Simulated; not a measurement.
# Ga3, a composed functional: a self-consistent calculation at fixed positions

Program: an electronic-structure code (development build), plane waves with its own PAW datasets. The cell is a crystal's, with a point defect. It was generated, and needn't be a real material.

## Input

Lengths are in Å, energies in eV and positions fractional. Keys for the starting density, mixing and convergence are left out.

```yaml
crystal:
  lattice:
    - [4.396611, 0.049937, -0.008281]
    - [0.049937, 4.259866, -0.029422]
    - [-0.008281, -0.029422, 4.40769]
  atoms:
    - { symbol: Ga, position: [0.01521, 0.480676, 0.497666] }
    - { symbol: Ga, position: [0.494177, 0.001325, 0.515268] }
    - { symbol: Ga, position: [0.487415, 0.516032, 0.020026] }
kpoints:
  mp_grid: { grid: [4, 4, 4], shift: [0.0, 0.0, 0.5] }
magnetization:
  spin_polarized: false
scf:
  occupations: { method: fermi_dirac }
  lower_state_search: "off"
hamiltonian:
  pseudopotentials: { kind: paw }
  xc: { exchange: r2scan, correlation: pbe }
basis:
  ecutwfc: 500
```

## Result

- Free energy: -11367.2068 eV per cell, -3789.0689 eV per atom (its zero depends on the PAW datasets)
- Energy extrapolated to zero smearing: -11367.1702 eV per cell
- Valence electrons: 39
- k-points at the start of the run: 32
- Spin: not polarised

Electrons near each atom are the smooth valence density's integral over a sphere (radii in Å: Ga 1.40). The spheres may overlap, only waves up to 11 Å⁻¹ are summed, and the values aren't ionic charges.

| Atom | Electrons |
|---|---|
| Ga 1 | 11.68 |
| Ga 2 | 11.69 |
| Ga 3 | 11.67 |

Long-wave Fourier components of the smooth valence density, as its integral over the cell times exp(-iG·r), in electrons:

| h k l | d, Å | Re | Im |
|---|---|---|---|
| 0 0 1 | 4.407 | -10.7 | -0.47 |
| 1 0 0 | 4.396 | -10.6 | -2.25 |
| 0 1 0 | 4.259 | -10.4 | -0.30 |
| 1 0 -1 | 3.118 | -9.00 | 0.36 |
| 1 0 1 | 3.107 | -9.12 | 0.63 |
| 1 1 0 | 3.095 | -9.15 | -0.69 |
| 0 1 -1 | 3.083 | -9.14 | -0.05 |
| 0 1 1 | 3.042 | -8.83 | 4.24 |
| 1 -1 0 | 3.024 | -8.92 | 3.19 |
| 1 1 -1 | 2.547 | 24.5 | 1.96 |
| 1 1 1 | 2.518 | 24.3 | -1.41 |
| 1 -1 1 | 2.502 | 24.1 | -1.59 |
| 1 -1 -1 | 2.485 | 23.5 | 1.72 |
| 0 0 2 | 2.204 | 22.0 | -3.05 |

This state isn't known to be the ground state.
